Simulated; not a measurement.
# K4Sn4As4Tl, r2SCAN: a self-consistent calculation at fixed positions

Program: an electronic-structure code (development build), plane waves with its own PAW datasets. The cell is a crystal's, with a point defect. It was generated, and needn't be a real material.

## Input

Lengths are in Å, energies in eV and positions fractional. Keys for the starting density, mixing and convergence are left out.

```yaml
crystal:
  lattice:
    - [6.190081, 3.771981, -0.069224]
    - [-1.994033, 3.651903, 0.029772]
    - [-0.154649, 0.018121, 12.762023]
  atoms:
    - { symbol: K, position: [0.182319, 0.484382, 0.98751] }
    - { symbol: K, position: [0.712523, 0.931687, 0.004892] }
    - { symbol: K, position: [0.323948, 0.940379, 0.493705] }
    - { symbol: K, position: [0.827569, 0.494202, 0.503884] }
    - { symbol: Sn, position: [0.060534, 0.962672, 0.283387] }
    - { symbol: Sn, position: [0.496375, 0.580306, 0.289446] }
    - { symbol: Sn, position: [0.011818, 0.994126, 0.789291] }
    - { symbol: Sn, position: [0.472067, 0.426569, 0.787683] }
    - { symbol: As, position: [0.160983, 0.472396, 0.660115] }
    - { symbol: As, position: [0.651927, 0.062359, 0.684451] }
    - { symbol: As, position: [0.362731, 0.986219, 0.186492] }
    - { symbol: As, position: [0.836127, 0.504427, 0.193704] }
    - { symbol: Tl, position: [0.81588, 0.53004, 0.840342] }
kpoints:
  mp_grid: { grid: [3, 4, 2], shift: [0.0, 0.0, 0.5] }
magnetization:
  spin_polarized: false
scf:
  occupations: { method: fermi_dirac }
  lower_state_search: "off"
hamiltonian:
  pseudopotentials: { kind: paw }
  xc: r2scan
basis:
  ecutwfc: 500
```

## Result

- Free energy: -61241.2865 eV per cell, -4710.8682 eV per atom (its zero depends on the PAW datasets)
- Energy extrapolated to zero smearing: -61241.2274 eV per cell
- Valence electrons: 165
- k-points at the start of the run: 12
- Spin: not polarised

Electrons near each atom are the smooth valence density's integral over a sphere (radii in Å: K 1.40, Sn 1.40, As 1.40, Tl 1.40). The spheres may overlap, only waves up to 11 Å⁻¹ are summed, and the values aren't ionic charges.

| Atom | Electrons |
|---|---|
| K 1 | 7.86 |
| K 2 | 7.92 |
| K 3 | 7.88 |
| K 4 | 7.84 |
| Sn 5 | 12.22 |
| Sn 6 | 12.37 |
| Sn 7 | 12.39 |
| Sn 8 | 12.42 |
| As 9 | 14.00 |
| As 10 | 14.16 |
| As 11 | 14.34 |
| As 12 | 13.98 |
| Tl 13 | 11.68 |

Long-wave Fourier components of the smooth valence density, as its integral over the cell times exp(-iG·r), in electrons:

| h k l | d, Å | Re | Im |
|---|---|---|---|
| 0 0 1 | 12.759 | 4.09 | 9.24 |
| 1 0 0 | 7.239 | 2.91 | 3.75 |
| 0 0 2 | 6.380 | -52.6 | -7.85 |
| 1 0 -1 | 6.351 | 11.5 | 2.56 |
| 1 0 1 | 6.244 | -6.23 | 13.6 |
| 1 0 -2 | 4.834 | 7.77 | -4.96 |
| 1 0 2 | 4.740 | -2.01 | 2.83 |
| 0 0 3 | 4.253 | -8.34 | 10.1 |
| 0 1 0 | 4.156 | -8.72 | 3.65 |
| 0 1 1 | 3.969 | 14.8 | -6.40 |
| 0 1 -1 | 3.934 | -18.6 | 9.53 |
| 1 0 -3 | 3.699 | -5.98 | -13.9 |
| 1 1 0 | 3.681 | -2.24 | -8.22 |
| 1 0 3 | 3.636 | 1.11 | -3.85 |

This state isn't known to be the ground state.
